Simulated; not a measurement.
# In9Tb9Au9, a composed functional: a self-consistent calculation at fixed positions

Program: an electronic-structure code (development build), plane waves with its own PAW datasets. The cell is a slab in vacuum. It was generated, and needn't be a real material.

## Input

Lengths are in Å, energies in eV and positions fractional. Keys for the starting density, mixing and convergence are left out.

```yaml
crystal:
  lattice:
    - [7.914912, 0.0, 0.0]
    - [3.959362, 6.845926, 0.0]
    - [0.0, 0.0, 27.66949428]
  atoms:
    - { symbol: In, position: [0.250156, 0.752699, 0.39406282] }
    - { symbol: In, position: [0.23166, 0.723778, 0.53338808] }
    - { symbol: In, position: [0.223955, 0.755481, 0.67651666] }
    - { symbol: In, position: [0.759358, 0.005655, 0.40239997] }
    - { symbol: In, position: [0.750204, 0.968456, 0.53244886] }
    - { symbol: In, position: [0.696752, 0.023433, 0.69280248] }
    - { symbol: In, position: [0.999964, 0.227878, 0.38842053] }
    - { symbol: In, position: [0.946158, 0.261356, 0.52737747] }
    - { symbol: In, position: [0.974386, 0.25354, 0.69081093] }
    - { symbol: Tb, position: [0.56461, 0.401202, 0.30719752] }
    - { symbol: Tb, position: [0.594637, 0.37423, 0.45530718] }
    - { symbol: Tb, position: [0.576583, 0.394956, 0.62046297] }
    - { symbol: Tb, position: [0.443007, 0.993344, 0.30762898] }
    - { symbol: Tb, position: [0.383923, 0.000597, 0.46521056] }
    - { symbol: Tb, position: [0.447701, 0.98041, 0.61138742] }
    - { symbol: Tb, position: [0.033249, 0.570077, 0.30814638] }
    - { symbol: Tb, position: [0.99597, 0.577903, 0.4724831] }
    - { symbol: Tb, position: [0.974529, 0.612612, 0.60345717] }
    - { symbol: Au, position: [0.972141, 0.042173, 0.31274159] }
    - { symbol: Au, position: [0.999182, 0.983118, 0.44883266] }
    - { symbol: Au, position: [0.042085, 0.952187, 0.60440954] }
    - { symbol: Au, position: [0.323968, 0.360996, 0.3819276] }
    - { symbol: Au, position: [0.291625, 0.378456, 0.53515951] }
    - { symbol: Au, position: [0.30175, 0.393521, 0.67956494] }
    - { symbol: Au, position: [0.63768, 0.685585, 0.38904755] }
    - { symbol: Au, position: [0.657716, 0.659903, 0.52949179] }
    - { symbol: Au, position: [0.677301, 0.646803, 0.68186868] }
kpoints:
  mp_grid: { grid: [3, 3, 1], shift: [0.0, 0.5, 0.0] }
magnetization:
  spin_polarized: false
scf:
  occupations: { method: gaussian, width: 0.2089 }
  lower_state_search: "off"
hamiltonian:
  pseudopotentials: { kind: paw }
  xc: { exchange: { slater: 0.77, rpbe: 0.23 }, correlation: pbe }
efield:
  axis: 3
  dipole_correction: true
basis:
  ecutwfc: 420
```

## Result

- Free energy: -252295.8917 eV per cell, -9344.2923 eV per atom (its zero depends on the PAW datasets)
- Energy extrapolated to zero smearing: -252292.6101 eV per cell
- Valence electrons: 459
- k-points at the start of the run: 5
- Spin: not polarised

Electrons near each atom are the smooth valence density's integral over a sphere (radii in Å: In 1.40, Tb 1.40, Au 1.40). The spheres may overlap, only waves up to 11 Å⁻¹ are summed, and the values aren't ionic charges.

| Atom | Electrons |
|---|---|
| In 1 | 11.61 |
| In 2 | 11.64 |
| In 3 | 11.56 |
| In 4 | 11.83 |
| In 5 | 11.49 |
| In 6 | 11.33 |
| In 7 | 11.56 |
| In 8 | 11.46 |
| In 9 | 11.30 |
| Tb 10 | 16.78 |
| Tb 11 | 16.85 |
| Tb 12 | 16.83 |
| Tb 13 | 16.73 |
| Tb 14 | 16.79 |
| Tb 15 | 16.77 |
| Tb 16 | 16.75 |
| Tb 17 | 16.92 |
| Tb 18 | 16.85 |
| Au 19 | 17.77 |
| Au 20 | 18.34 |
| Au 21 | 17.94 |
| Au 22 | 17.83 |
| Au 23 | 17.94 |
| Au 24 | 17.83 |
| Au 25 | 17.75 |
| Au 26 | 17.86 |
| Au 27 | 17.76 |

Long-wave Fourier components of the smooth valence density, as the integral over the cell of the density times exp(-iG·r), in electrons:

| h k l | d, Å | Re | Im |
|---|---|---|---|
| 0 0 1 | 27.669 | -323 | -4.39 |
| 0 0 2 | 13.835 | 57.0 | 1.66 |
| 0 0 3 | 9.223 | 89.0 | 0.60 |
| 0 0 4 | 6.917 | -42.0 | 7.04 |
| 1 1 0 | 6.853 | 8.35 | 17.5 |
| 1 0 0 | 6.851 | 0.00 | -0.59 |
| 0 1 0 | 6.846 | -11.3 | 7.49 |
| 1 1 1 | 6.652 | -6.31 | -19.5 |
| 1 1 -1 | 6.652 | -4.68 | -3.20 |
| 1 0 1 | 6.651 | -6.75 | -1.80 |
| 1 0 -1 | 6.651 | -0.10 | 4.65 |
| 0 1 1 | 6.646 | -5.55 | -23.9 |
| 0 1 -1 | 6.646 | 19.2 | 2.07 |
| 1 1 2 | 6.141 | 3.40 | 9.85 |

This state isn't known to be the ground state. Spin polarisation was switched off, and a magnetic state may lie much lower.
